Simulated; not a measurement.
# KZn4P3C2B4Li4, PBE: a self-consistent calculation at fixed positions

Program: an electronic-structure code (development build), plane waves with its own PAW datasets. The cell is a stack of two films. It was generated, and needn't be a real material.

## Input

Lengths are in Å, energies in eV and positions fractional. Keys for the starting density, mixing and convergence are left out.

```yaml
crystal:
  lattice:
    - [4.294151, -0.05313, -0.10402]
    - [-1.011661, -3.832335, 0.048844]
    - [-0.483793, -0.115237, 19.286814]
  atoms:
    - { symbol: K, position: [0.878403, 0.663281, 0.17783] }
    - { symbol: Zn, position: [0.188029, 0.355974, 0.398893] }
    - { symbol: Zn, position: [0.851323, 0.64671, 0.501947] }
    - { symbol: Zn, position: [0.148918, 0.328103, 0.045373] }
    - { symbol: Zn, position: [0.514422, 0.041434, 0.30445] }
    - { symbol: P, position: [0.180257, 0.346902, 0.294192] }
    - { symbol: P, position: [0.479932, 0.949487, 0.068957] }
    - { symbol: P, position: [0.526836, 0.988012, 0.445497] }
    - { symbol: C, position: [0.078266, 0.568964, 0.709524] }
    - { symbol: C, position: [0.634247, 0.127145, 0.938058] }
    - { symbol: B, position: [0.103928, 0.837806, 0.640914] }
    - { symbol: B, position: [0.319701, 0.077054, 0.60068] }
    - { symbol: B, position: [0.077781, 0.342167, 0.634942] }
    - { symbol: B, position: [0.835427, 0.067069, 0.592688] }
    - { symbol: Li, position: [0.606658, 0.582899, 0.824685] }
    - { symbol: Li, position: [0.102888, 0.090258, 0.828033] }
    - { symbol: Li, position: [0.621421, 0.103065, 0.707674] }
    - { symbol: Li, position: [0.130063, 0.590751, 0.934896] }
kpoints:
  mp_grid: { grid: [4, 5, 1], shift: [0.5, 0.5, 0.0] }
magnetization:
  spin_polarized: false
scf:
  occupations: { method: fermi_dirac }
  lower_state_search: "off"
hamiltonian:
  pseudopotentials: { kind: paw }
  xc: pbe
basis:
  ecutwfc: 420
```

## Result

- Free energy: -19012.4132 eV per cell, -1056.2452 eV per atom (its zero depends on the PAW datasets)
- Energy extrapolated to zero smearing: -19012.3257 eV per cell
- Valence electrons: 104
- k-points at the start of the run: 10
- Spin: not polarised

Electrons near each atom are the smooth valence density's integral over a sphere (radii in Å: K 1.40, Zn 1.40, P 1.39, C 1.06, B 1.15, Li 1.40). The spheres may overlap, only waves up to 11 Å⁻¹ are summed, and the values aren't ionic charges.

| Atom | Electrons |
|---|---|
| K 1 | 7.88 |
| Zn 2 | 11.51 |
| Zn 3 | 11.00 |
| Zn 4 | 11.13 |
| Zn 5 | 11.33 |
| P 6 | 4.93 |
| P 7 | 4.26 |
| P 8 | 4.34 |
| C 9 | 3.60 |
| C 10 | 3.07 |
| B 11 | 3.58 |
| B 12 | 3.12 |
| B 13 | 3.32 |
| B 14 | 2.94 |
| Li 15 | 2.43 |
| Li 16 | 2.41 |
| Li 17 | 2.66 |
| Li 18 | 2.59 |

Long-wave Fourier components of the smooth valence density, as its integral over the cell times exp(-iG·r), in electrons:

| h k l | d, Å | Re | Im |
|---|---|---|---|
| 0 0 1 | 19.268 | -13.0 | -15.3 |
| 0 0 2 | 9.634 | 9.91 | 2.26 |
| 0 0 3 | 6.423 | 11.1 | -7.28 |
| 0 0 4 | 4.817 | 1.73 | -5.72 |
| 1 0 0 | 4.162 | 9.66 | -7.91 |
| 1 0 -1 | 4.106 | 2.82 | -10.2 |
| 1 0 1 | 4.032 | -5.22 | 1.21 |
| 1 0 -2 | 3.885 | 3.90 | 10.6 |
| 0 0 5 | 3.854 | -6.34 | -8.86 |
| 0 1 0 | 3.844 | -3.81 | -9.31 |
| 0 1 1 | 3.779 | -5.14 | -5.39 |
| 0 1 -1 | 3.761 | 4.61 | -4.12 |
| 1 0 2 | 3.760 | 14.9 | -13.4 |
| 0 1 2 | 3.587 | -0.20 | -0.05 |

This state isn't known to be the ground state.
